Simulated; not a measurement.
# Sb2Eu2Ag2, PBE +U: a self-consistent calculation at fixed positions

Program: an electronic-structure code (development build), plane waves with its own PAW datasets. The cell is strained, with displaced atoms. It was generated, and needn't be a real material.

## Input

Lengths are in Å, energies in eV and positions fractional. Keys for the starting density, mixing and convergence are left out.

```yaml
crystal:
  lattice:
    - [2.321514, 4.094673, -0.007595]
    - [-2.431758, 4.158322, -0.105962]
    - [0.171351, -0.114206, 8.327585]
  atoms:
    - { symbol: Sb, position: [0.350177, 0.322358, 0.249205] }
    - { symbol: Sb, position: [0.671923, 0.664093, 0.757345] }
    - { symbol: Eu, position: [0.005451, 0.991883, 0.000889] }
    - { symbol: Eu, position: [0.003007, 0.990765, 0.508385] }
    - { symbol: Ag, position: [0.322602, 0.33326, 0.752779] }
    - { symbol: Ag, position: [0.660133, 0.66481, 0.240719] }
kpoints:
  mp_grid: { grid: [5, 4, 2], shift: [0.5, 0.0, 0.5] }
magnetization:
  spin_polarized: true
scf:
  occupations: { method: fermi_dirac }
hamiltonian:
  pseudopotentials: { kind: paw }
  xc: pbe
  hubbard:
    projectors: all-electron-ortho-atomic
    sites: [{ species: Eu, l: f, u_eff: 4.33 }]
basis:
  ecutwfc: 420
```

## Result

- Free energy: -45686.9780 eV per cell, -7614.4963 eV per atom (its zero depends on the PAW datasets)
- Energy extrapolated to zero smearing: -45686.9679 eV per cell
- Valence electrons: 102
- k-points at the start of the run: 20
- Spin: collinear
- Total spin moment of the cell: about 14.0 μB

Electrons near each atom are the smooth valence density's integral over a sphere (radii in Å: Sb 1.40, Eu 1.40, Ag 1.40). The spheres may overlap, only waves up to 11 Å⁻¹ are summed, and the values aren't ionic charges. The spin moments are the program's own, from other spheres that don't overlap.

| Atom | Electrons | Spin moment, μB |
|---|---|---|
| Sb 1 | 13.23 | -0.04 |
| Sb 2 | 13.24 | -0.04 |
| Eu 3 | 14.83 | 6.93 |
| Eu 4 | 14.81 | 6.94 |
| Ag 5 | 18.14 | -0.01 |
| Ag 6 | 18.13 | -0.01 |

Long-wave Fourier components of the smooth valence density, as its integral over the cell times exp(-iG·r), in electrons:

| h k l | d, Å | Re | Im |
|---|---|---|---|
| 0 0 1 | 8.320 | 2.10 | 0.73 |
| 0 1 0 | 4.162 | -1.54 | 0.79 |
| 0 0 2 | 4.160 | -28.0 | -1.76 |
| 1 1 0 | 4.124 | -1.86 | 0.05 |
| 1 0 0 | 4.070 | -2.19 | -0.62 |
| 0 1 -1 | 3.798 | -7.24 | 0.91 |
| 1 1 -1 | 3.735 | 5.81 | 0.28 |
| 1 0 1 | 3.688 | 6.61 | 3.81 |
| 1 1 1 | 3.657 | -7.34 | -2.59 |
| 0 1 1 | 3.651 | 5.67 | 0.69 |
| 1 0 -1 | 3.625 | -8.20 | -2.40 |
| 0 1 -2 | 3.018 | 39.9 | 2.60 |
| 1 1 -2 | 2.969 | 41.4 | 2.07 |
| 1 0 2 | 2.942 | 41.3 | -1.26 |

This state isn't known to be the ground state.
